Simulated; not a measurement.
# Ce2C4, r2SCAN: a self-consistent calculation at fixed positions

Program: an electronic-structure code (development build), plane waves with its own PAW datasets. The cell is strained, with displaced atoms. It was generated, and needn't be a real material.

## Input

Lengths are in Å, energies in eV and positions fractional. Keys for the starting density, mixing and convergence are left out.

```yaml
crystal:
  lattice:
    - [-2.020365, 5.889128, 3.277586]
    - [3.889405, -0.049108, -0.002393]
    - [1.922149, 1.954463, -3.320946]
  atoms:
    - { symbol: Ce, position: [0.002716, 0.980109, 0.022653] }
    - { symbol: Ce, position: [0.506562, 0.01527, 0.508075] }
    - { symbol: C, position: [0.192843, 0.387721, 0.405588] }
    - { symbol: C, position: [0.705444, 0.419177, 0.90353] }
    - { symbol: C, position: [0.299778, 0.613475, 0.091921] }
    - { symbol: C, position: [0.78759, 0.599375, 0.594188] }
kpoints:
  mp_grid: { grid: [3, 5, 5], shift: [0.0, 0.0, 0.5] }
magnetization:
  spin_polarized: false
scf:
  occupations: { method: fermi_dirac }
  lower_state_search: standard
hamiltonian:
  pseudopotentials: { kind: paw }
  xc: r2scan
basis:
  ecutwfc: 500
```

## Result

- Free energy: -14187.2697 eV per cell, -2364.5450 eV per atom (its zero depends on the PAW datasets)
- Energy extrapolated to zero smearing: -14187.0957 eV per cell
- Valence electrons: 40
- k-points at the start of the run: 38
- Spin: not polarised

Electrons near each atom are the smooth valence density's integral over a sphere (radii in Å: Ce 1.40, C 1.06). The spheres may overlap, only waves up to 11 Å⁻¹ are summed, and the values aren't ionic charges.

| Atom | Electrons |
|---|---|
| Ce 1 | 9.21 |
| Ce 2 | 9.21 |
| C 3 | 3.98 |
| C 4 | 4.18 |
| C 5 | 3.98 |
| C 6 | 4.19 |

Long-wave Fourier components of the smooth valence density, as its integral over the cell times exp(-iG·r), in electrons:

| h k l | d, Å | Re | Im |
|---|---|---|---|
| 1 0 0 | 6.714 | 0.01 | 0.39 |
| 0 0 1 | 3.863 | -0.05 | -0.52 |
| 1 -1 0 | 3.404 | 0.23 | -1.23 |
| 1 0 1 | 3.389 | 2.63 | -1.63 |
| 2 0 0 | 3.357 | 2.05 | -1.03 |
| 1 -1 -1 | 3.355 | 2.32 | 0.18 |
| 0 1 0 | 3.350 | 2.28 | 0.43 |
| 0 1 1 | 3.343 | -0.22 | 0.95 |
| 1 0 -1 | 3.309 | 13.0 | 0.74 |
| 2 -1 0 | 2.796 | 16.8 | 0.10 |
| 2 -1 -1 | 2.746 | 0.14 | -0.44 |
| 1 1 1 | 2.727 | 16.0 | -0.84 |
| 1 1 0 | 2.709 | -0.13 | 0.09 |
| 2 0 1 | 2.570 | -0.04 | 0.03 |

This state isn't known to be the ground state.
